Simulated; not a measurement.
# Tb2Al4, r2SCAN: a self-consistent calculation at fixed positions

Program: an electronic-structure code (development build), plane waves with its own PAW datasets. The cell is a slab in vacuum. It was generated, and needn't be a real material.

## Input

Lengths are in Å, energies in eV and positions fractional. Keys for the starting density, mixing and convergence are left out.

```yaml
crystal:
  lattice:
    - [5.314406, 0.0, 0.0]
    - [1.325433, 7.525015, 0.0]
    - [0.0, 0.0, 18.8972641]
  atoms:
    - { symbol: Tb, position: [0.65048, 0.844123, 0.55019944] }
    - { symbol: Tb, position: [0.802301, 0.222802, 0.44980056] }
    - { symbol: Al, position: [0.523799, 0.542295, 0.49773032] }
    - { symbol: Al, position: [0.987739, 0.540607, 0.5103879] }
    - { symbol: Al, position: [0.345579, 0.13494, 0.45112053] }
    - { symbol: Al, position: [0.11901, 0.933539, 0.53976838] }
kpoints:
  mp_grid: { grid: [4, 3, 1], shift: [0.5, 0.0, 0.0] }
magnetization:
  spin_polarized: false
scf:
  occupations: { method: fermi_dirac }
hamiltonian:
  pseudopotentials: { kind: paw }
  xc: r2scan
efield:
  axis: 3
  dipole_correction: true
  amplitude: -0.01
basis:
  ecutwfc: 500
```

## Result

- Free energy: -22057.3339 eV per cell, -3676.2223 eV per atom (its zero depends on the PAW datasets)
- Energy extrapolated to zero smearing: -22057.1432 eV per cell
- Valence electrons: 50
- k-points at the start of the run: 6
- Spin: not polarised

Electrons near each atom are the smooth valence density's integral over a sphere (radii in Å: Tb 1.40, Al 1.40). The spheres may overlap, only waves up to 11 Å⁻¹ are summed, and the values aren't ionic charges.

| Atom | Electrons |
|---|---|
| Tb 1 | 16.98 |
| Tb 2 | 16.94 |
| Al 3 | 2.04 |
| Al 4 | 1.94 |
| Al 5 | 2.03 |
| Al 6 | 2.03 |

Long-wave Fourier components of the smooth valence density, as the integral over the cell of the density times exp(-iG·r), in electrons:

| h k l | d, Å | Re | Im |
|---|---|---|---|
| 0 0 1 | 18.897 | -46.9 | -0.01 |
| 0 0 2 | 9.449 | 38.3 | -0.02 |
| 0 1 0 | 7.525 | 11.6 | -2.23 |
| 0 1 1 | 6.991 | -20.8 | 3.96 |
| 0 1 -1 | 6.991 | -0.66 | 0.11 |
| 0 0 3 | 6.299 | -26.5 | 0.09 |
| 0 1 2 | 5.886 | 26.9 | -5.07 |
| 0 1 -2 | 5.886 | -9.93 | 2.04 |
| 1 0 0 | 5.234 | -3.77 | 24.9 |
| 1 0 1 | 5.044 | 4.02 | -27.0 |
| 1 0 -1 | 5.044 | 3.07 | -20.1 |
| 0 1 3 | 4.830 | -29.0 | 5.49 |
| 0 1 -3 | 4.830 | 18.4 | -3.84 |
| 0 0 4 | 4.724 | 13.8 | -0.17 |

This state isn't known to be the ground state. Spin polarisation was switched off, and a magnetic state may lie much lower.
